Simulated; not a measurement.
# O4Rb2Cu2, revPBE with spin-orbit coupling: a self-consistent calculation at fixed positions

Program: an electronic-structure code (development build), plane waves with its own PAW datasets. The cell is a known structure type with other elements put in, at an estimated volume. It was generated, and needn't be a real material.

## Input

Lengths are in Å, energies in eV and positions fractional. Keys for the starting density, mixing and convergence are left out.

```yaml
crystal:
  lattice:
    - [2.9621524, 4.74667539, 0.0]
    - [2.9621524, -4.74667539, 0.0]
    - [0.0, 0.0, -4.91195647]
  atoms:
    - { symbol: O, position: [0.33, 0.17, 0.75] }
    - { symbol: O, position: [0.67, 0.83, 0.25] }
    - { symbol: O, position: [0.17, 0.33, 0.25] }
    - { symbol: O, position: [0.83, 0.67, 0.75] }
    - { symbol: Rb, position: [0.345, 0.655, 0.75] }
    - { symbol: Rb, position: [0.655, 0.345, 0.25] }
    - { symbol: Cu, position: [0.0, 0.0, 0.0], spin: 1, spin_axis: [0.0, 0.0, -1.0] }
    - { symbol: Cu, position: [0.0, 0.0, 0.5], spin: 1, spin_axis: [0.0, 0.0, -1.0] }
kpoints:
  mp_grid: { grid: [4, 4, 4], shift: [0.0, 0.0, 0.5] }
magnetization:
  noncollinear: true
  spin_orbit: true
scf:
  occupations: { method: fermi_dirac, width: 0.078 }
hamiltonian:
  pseudopotentials: { kind: paw_fr }
  xc: revpbe
basis:
  ecutwfc: 420
```

## Result

- Free energy: -22073.7735 eV per cell, -2759.2217 eV per atom (its zero depends on the PAW datasets)
- Energy extrapolated to zero smearing: -22073.7512 eV per cell
- Valence electrons: 80
- k-points at the start of the run: 14
- Spin: spinor wavefunctions, with every site's spin moment under 0.01 μB

Electrons near each atom are the smooth valence density's integral over a sphere (radii in Å: O 0.95, Rb 1.40, Cu 1.40). The spheres may overlap, only waves up to 11 Å⁻¹ are summed, and the values aren't ionic charges.

| Atom | Electrons |
|---|---|
| O 1 | 5.46 |
| O 2 | 5.46 |
| O 3 | 5.46 |
| O 4 | 5.46 |
| Rb 5 | 7.51 |
| Rb 6 | 7.51 |
| Cu 7 | 18.65 |
| Cu 8 | 18.65 |

Long-wave Fourier components of the smooth valence density, as its integral over the cell times exp(-iG·r), in electrons:

| h k l | d, Å | Re | Im |
|---|---|---|---|
| 0 1 0 | 5.026 | 26.4 | 0.00 |
| 1 0 0 | 5.026 | 26.4 | 0.00 |
| 1 -1 0 | 4.747 | 40.4 | 0.00 |
| 0 1 1 | 3.513 | -8.45 | 0.00 |
| 0 1 -1 | 3.513 | 8.45 | 0.00 |
| 1 0 1 | 3.513 | 8.45 | 0.00 |
| 1 0 -1 | 3.513 | -8.45 | 0.00 |
| 1 -1 1 | 3.413 | 7.20 | 0.00 |
| 1 -1 -1 | 3.413 | -7.20 | 0.00 |
| 1 1 0 | 2.962 | 19.2 | 0.00 |
| 1 -2 0 | 2.791 | 35.2 | 0.00 |
| 2 -1 0 | 2.791 | 35.2 | 0.00 |
| 0 2 0 | 2.513 | 15.8 | 0.00 |
| 2 0 0 | 2.513 | 15.8 | 0.00 |

This state isn't known to be the ground state.
